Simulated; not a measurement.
# Re3Ce, r2SCAN: a self-consistent calculation at fixed positions

Program: an electronic-structure code (development build), plane waves with its own PAW datasets. The cell is a known structure type with other elements put in, at an estimated volume. It was generated, and needn't be a real material.

## Input

Lengths are in Å, energies in eV and positions fractional. Keys for the starting density, mixing and convergence are left out.

```yaml
crystal:
  lattice:
    - [4.17129627, 0.0, 0.0]
    - [0.0, 4.17129627, 0.0]
    - [0.0, 0.0, 4.17129627]
  atoms:
    - { symbol: Re, position: [0.0, 0.5, 0.5] }
    - { symbol: Re, position: [0.5, 0.0, 0.5] }
    - { symbol: Re, position: [0.5, 0.5, 0.0] }
    - { symbol: Ce, position: [0.0, 0.0, 0.0] }
kpoints:
  mp_grid: { grid: [4, 4, 4], shift: [0.5, 0.5, 0.5] }
magnetization:
  spin_polarized: false
scf:
  occupations: { method: fermi_dirac }
  lower_state_search: "off"
hamiltonian:
  pseudopotentials: { kind: paw }
  xc: r2scan
basis:
  ecutwfc: 500
```

## Result

- Free energy: -39229.0314 eV per cell, -9807.2579 eV per atom (its zero depends on the PAW datasets)
- Energy extrapolated to zero smearing: -39228.8971 eV per cell
- Valence electrons: 57
- k-points at the start of the run: 4
- Spin: not polarised

Electrons near each atom are the smooth valence density's integral over a sphere (radii in Å: Re 1.40, Ce 1.40). The spheres may overlap, only waves up to 11 Å⁻¹ are summed, and the values aren't ionic charges.

| Atom | Electrons |
|---|---|
| Re 1 | 13.61 |
| Re 2 | 13.61 |
| Re 3 | 13.61 |
| Ce 4 | 9.77 |

Long-wave Fourier components of the smooth valence density, as its integral over the cell times exp(-iG·r), in electrons:

| h k l | d, Å | Re | Im |
|---|---|---|---|
| 0 0 1 | 4.171 | -3.64 | 0.00 |
| 0 1 0 | 4.171 | -3.64 | 0.00 |
| 1 0 0 | 4.171 | -3.64 | 0.00 |
| 0 1 1 | 2.950 | -3.69 | 0.00 |
| 0 1 -1 | 2.950 | -3.69 | 0.00 |
| 1 0 1 | 2.950 | -3.69 | 0.00 |
| 1 0 -1 | 2.950 | -3.69 | 0.00 |
| 1 1 0 | 2.950 | -3.69 | 0.00 |
| 1 -1 0 | 2.950 | -3.69 | 0.00 |
| 1 1 1 | 2.408 | 21.4 | 0.00 |
| 1 1 -1 | 2.408 | 21.4 | 0.00 |
| 1 -1 1 | 2.408 | 21.4 | 0.00 |
| 1 -1 -1 | 2.408 | 21.4 | 0.00 |
| 0 0 2 | 2.086 | 16.3 | 0.00 |

This state isn't known to be the ground state.
